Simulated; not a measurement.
# Mn3Cu3As3, a composed functional: a self-consistent calculation at fixed positions

Program: an electronic-structure code (development build), plane waves with its own PAW datasets. The cell is a known structure type with other elements put in, at an estimated volume. It was generated, and needn't be a real material.

## Input

Lengths are in Å, energies in eV and positions fractional. Keys for the starting density, mixing and convergence are left out.

```yaml
crystal:
  lattice:
    - [6.58809989, 0.0, 0.0]
    - [-3.29404995, 5.70546311, 0.0]
    - [0.0, 0.0, 3.65427016]
  atoms:
    - { symbol: Mn, position: [0.594, 0.0, 0.5] }
    - { symbol: Mn, position: [0.406, 0.406, 0.5] }
    - { symbol: Mn, position: [0.0, 0.594, 0.5] }
    - { symbol: Cu, position: [0.257, 0.0, 0.0] }
    - { symbol: Cu, position: [0.743, 0.743, 0.0] }
    - { symbol: Cu, position: [0.0, 0.257, 0.0] }
    - { symbol: As, position: [0.0, 0.0, 0.5] }
    - { symbol: As, position: [0.3333, 0.6667, 0.0] }
    - { symbol: As, position: [0.6667, 0.3333, 0.0] }
kpoints:
  mp_grid: { grid: [3, 3, 5], shift: [0.0, 0.0, 0.0] }
magnetization:
  spin_polarized: false
scf:
  occupations: { method: fermi_dirac }
  lower_state_search: "off"
hamiltonian:
  pseudopotentials: { kind: paw }
  xc:
    exchange: { pbe: { weight: 1.0, kappa: 1.052, mu: 0.141 } }
    correlation: pbesol
basis:
  ecutwfc: 420
```

## Result

- Free energy: -45888.9641 eV per cell, -5098.7738 eV per atom (its zero depends on the PAW datasets)
- Energy extrapolated to zero smearing: -45888.7100 eV per cell
- Valence electrons: 147
- k-points at the start of the run: 12
- Spin: not polarised

Electrons near each atom are the smooth valence density's integral over a sphere (radii in Å: Mn 1.40, Cu 1.40, As 1.40). The spheres may overlap, only waves up to 11 Å⁻¹ are summed, and the values aren't ionic charges.

| Atom | Electrons |
|---|---|
| Mn 1 | 14.18 |
| Mn 2 | 14.18 |
| Mn 3 | 14.18 |
| Cu 4 | 18.59 |
| Cu 5 | 18.59 |
| Cu 6 | 18.59 |
| As 7 | 14.29 |
| As 8 | 14.20 |
| As 9 | 14.20 |

Long-wave Fourier components of the smooth valence density, as its integral over the cell times exp(-iG·r), in electrons:

| h k l | d, Å | Re | Im |
|---|---|---|---|
| 0 1 0 | 5.705 | 7.09 | 0.00 |
| 1 0 0 | 5.705 | 7.09 | 0.00 |
| 1 -1 0 | 5.705 | 7.08 | 0.00 |
| 0 0 1 | 3.654 | 23.6 | 0.00 |
| 1 1 0 | 3.294 | 1.35 | -9.20 |
| 1 -2 0 | 3.294 | 1.35 | -9.20 |
| 2 -1 0 | 3.294 | 1.35 | 9.20 |
| 0 2 0 | 2.853 | 3.58 | 0.00 |
| 2 0 0 | 2.853 | 3.58 | 0.00 |
| 2 -2 0 | 2.853 | 3.60 | 0.00 |
| 1 1 1 | 2.447 | 5.94 | -45.6 |
| 1 1 -1 | 2.447 | 5.94 | -45.6 |
| 1 -2 1 | 2.447 | 5.94 | -45.6 |
| 1 -2 -1 | 2.447 | 5.94 | -45.6 |

This state isn't known to be the ground state.
